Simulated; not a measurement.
# C8Pt4Rb8, r2SCAN: a self-consistent calculation at fixed positions

Program: an electronic-structure code (development build), plane waves with its own PAW datasets. The cell is strained, with displaced atoms. It was generated, and needn't be a real material.

## Input

Lengths are in Å, energies in eV and positions fractional. Keys for the starting density, mixing and convergence are left out.

```yaml
crystal:
  lattice:
    - [7.960939, 4.528372, 5.008645]
    - [-2.766378, 4.561261, 5.153142]
    - [2.625764, -4.486392, 5.014265]
  atoms:
    - { symbol: C, position: [0.001472, 0.179045, 0.195872] }
    - { symbol: C, position: [0.008441, 0.681839, 0.687439] }
    - { symbol: C, position: [0.505201, 0.690745, 0.192202] }
    - { symbol: C, position: [0.493672, 0.193957, 0.690656] }
    - { symbol: C, position: [0.015636, 0.307416, 0.311538] }
    - { symbol: C, position: [0.995615, 0.802711, 0.807638] }
    - { symbol: C, position: [0.497689, 0.807858, 0.316624] }
    - { symbol: C, position: [0.511239, 0.307065, 0.791306] }
    - { symbol: Pt, position: [0.005323, 0.994886, 0.98702] }
    - { symbol: Pt, position: [0.000481, 0.499721, 0.498417] }
    - { symbol: Pt, position: [0.495966, 0.500993, 5.5e-05] }
    - { symbol: Pt, position: [0.501012, 0.010833, 0.502649] }
    - { symbol: Rb, position: [0.161655, 0.810295, 0.301613] }
    - { symbol: Rb, position: [0.165558, 0.312144, 0.815227] }
    - { symbol: Rb, position: [0.661487, 0.29474, 0.30892] }
    - { symbol: Rb, position: [0.667685, 0.805561, 0.805181] }
    - { symbol: Rb, position: [0.335096, 0.196603, 0.197368] }
    - { symbol: Rb, position: [0.328531, 0.708127, 0.694417] }
    - { symbol: Rb, position: [0.83221, 0.692705, 0.18849] }
    - { symbol: Rb, position: [0.834914, 0.202502, 0.703151] }
kpoints:
  mp_grid: { grid: [2, 3, 3], shift: [0.0, 0.0, 0.0] }
magnetization:
  spin_polarized: false
scf:
  occupations: { method: fermi_dirac }
  lower_state_search: "off"
hamiltonian:
  pseudopotentials: { kind: paw }
  xc: r2scan
basis:
  ecutwfc: 500
```

## Result

- Free energy: -78385.7148 eV per cell, -3919.2857 eV per atom (its zero depends on the PAW datasets)
- Energy extrapolated to zero smearing: -78385.7139 eV per cell
- Valence electrons: 176
- k-points at the start of the run: 10
- Spin: not polarised

Electrons near each atom are the smooth valence density's integral over a sphere (radii in Å: C 1.06, Pt 1.40, Rb 1.40). The spheres may overlap, only waves up to 11 Å⁻¹ are summed, and the values aren't ionic charges.

| Atom | Electrons |
|---|---|
| C 1 | 4.22 |
| C 2 | 4.67 |
| C 3 | 4.53 |
| C 4 | 4.71 |
| C 5 | 4.36 |
| C 6 | 4.65 |
| C 7 | 4.53 |
| C 8 | 4.56 |
| Pt 9 | 17.38 |
| Pt 10 | 17.55 |
| Pt 11 | 17.33 |
| Pt 12 | 17.50 |
| Rb 13 | 7.49 |
| Rb 14 | 7.49 |
| Rb 15 | 7.49 |
| Rb 16 | 7.48 |
| Rb 17 | 7.49 |
| Rb 18 | 7.49 |
| Rb 19 | 7.49 |
| Rb 20 | 7.49 |

Long-wave Fourier components of the smooth valence density, as the integral over the cell of the density times exp(-iG·r), in electrons:

| h k l | d, Å | Re | Im |
|---|---|---|---|
| 1 0 0 | 9.197 | 0.20 | -1.32 |
| 0 1 0 | 6.947 | 0.33 | -0.60 |
| 1 1 0 | 6.800 | -0.52 | 1.88 |
| 1 0 1 | 6.736 | 0.33 | 0.65 |
| 0 0 1 | 6.702 | 0.05 | 1.58 |
| 0 1 -1 | 5.263 | -0.08 | 1.28 |
| 1 1 1 | 5.082 | 32.5 | 0.28 |
| 1 -1 0 | 4.797 | -0.57 | -2.04 |
| 2 0 1 | 4.690 | -2.14 | 0.91 |
| 1 0 -1 | 4.656 | 1.35 | -1.49 |
| 2 1 0 | 4.654 | -0.55 | -2.22 |
| 1 -1 1 | 4.623 | 60.2 | -0.02 |
| 2 0 0 | 4.599 | 59.9 | -2.17 |
| 1 1 -1 | 4.515 | 58.0 | -2.15 |

This state isn't known to be the ground state.
